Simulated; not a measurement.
# Au2Sr2Tl2, r2SCAN: a self-consistent calculation at fixed positions

Program: an electronic-structure code (development build), plane waves with its own PAW datasets. The cell is a known structure type with other elements put in, at an estimated volume. It was generated, and needn't be a real material.

## Input

Lengths are in Å, energies in eV and positions fractional. Keys for the starting density, mixing and convergence are left out.

```yaml
crystal:
  lattice:
    - [2.363284, 4.093328, 0.0]
    - [-2.363284, 4.093328, 0.0]
    - [0.0, 0.0, 8.797569]
  atoms:
    - { symbol: Au, position: [0.0, 0.0, 0.0] }
    - { symbol: Au, position: [0.0, 0.0, 0.5] }
    - { symbol: Sr, position: [0.3333, 0.3334, 0.25] }
    - { symbol: Sr, position: [0.6666, 0.6667, 0.75] }
    - { symbol: Tl, position: [0.3333, 0.3334, 0.75] }
    - { symbol: Tl, position: [0.6666, 0.6667, 0.25] }
kpoints:
  mp_grid: { grid: [5, 5, 2], shift: [0.0, 0.0, 0.5] }
magnetization:
  spin_polarized: false
scf:
  occupations: { method: fermi_dirac }
  lower_state_search: "off"
hamiltonian:
  pseudopotentials: { kind: paw }
  xc: r2scan
basis:
  ecutwfc: 500
```

## Result

- Free energy: -56352.5128 eV per cell, -9392.0855 eV per atom (its zero depends on the PAW datasets)
- Energy extrapolated to zero smearing: -56352.4415 eV per cell
- Valence electrons: 84
- k-points at the start of the run: 9
- Spin: not polarised

Electrons near each atom are the smooth valence density's integral over a sphere (radii in Å: Au 1.40, Sr 1.40, Tl 1.40). The spheres may overlap, only waves up to 11 Å⁻¹ are summed, and the values aren't ionic charges.

| Atom | Electrons |
|---|---|
| Au 1 | 17.73 |
| Au 2 | 17.73 |
| Sr 3 | 8.22 |
| Sr 4 | 8.22 |
| Tl 5 | 11.45 |
| Tl 6 | 11.45 |

Long-wave Fourier components of the smooth valence density, as its integral over the cell times exp(-iG·r), in electrons:

| h k l | d, Å | Re | Im |
|---|---|---|---|
| 0 0 2 | 4.399 | -1.84 | 0.00 |
| 1 1 0 | 4.093 | 14.0 | 0.00 |
| 0 1 0 | 4.093 | 14.0 | 0.00 |
| 1 0 0 | 4.093 | 14.0 | 0.00 |
| 1 1 1 | 3.711 | -4.69 | 0.00 |
| 1 1 -1 | 3.711 | 4.69 | 0.00 |
| 0 1 1 | 3.711 | 4.69 | 0.00 |
| 0 1 -1 | 3.711 | -4.69 | 0.00 |
| 1 0 1 | 3.711 | 4.69 | 0.00 |
| 1 0 -1 | 3.711 | -4.69 | 0.00 |
| 1 1 2 | 2.997 | 34.9 | 0.00 |
| 1 1 -2 | 2.997 | 34.9 | 0.00 |
| 0 1 2 | 2.997 | 34.9 | 0.00 |
| 0 1 -2 | 2.997 | 34.9 | 0.00 |

This state isn't known to be the ground state.
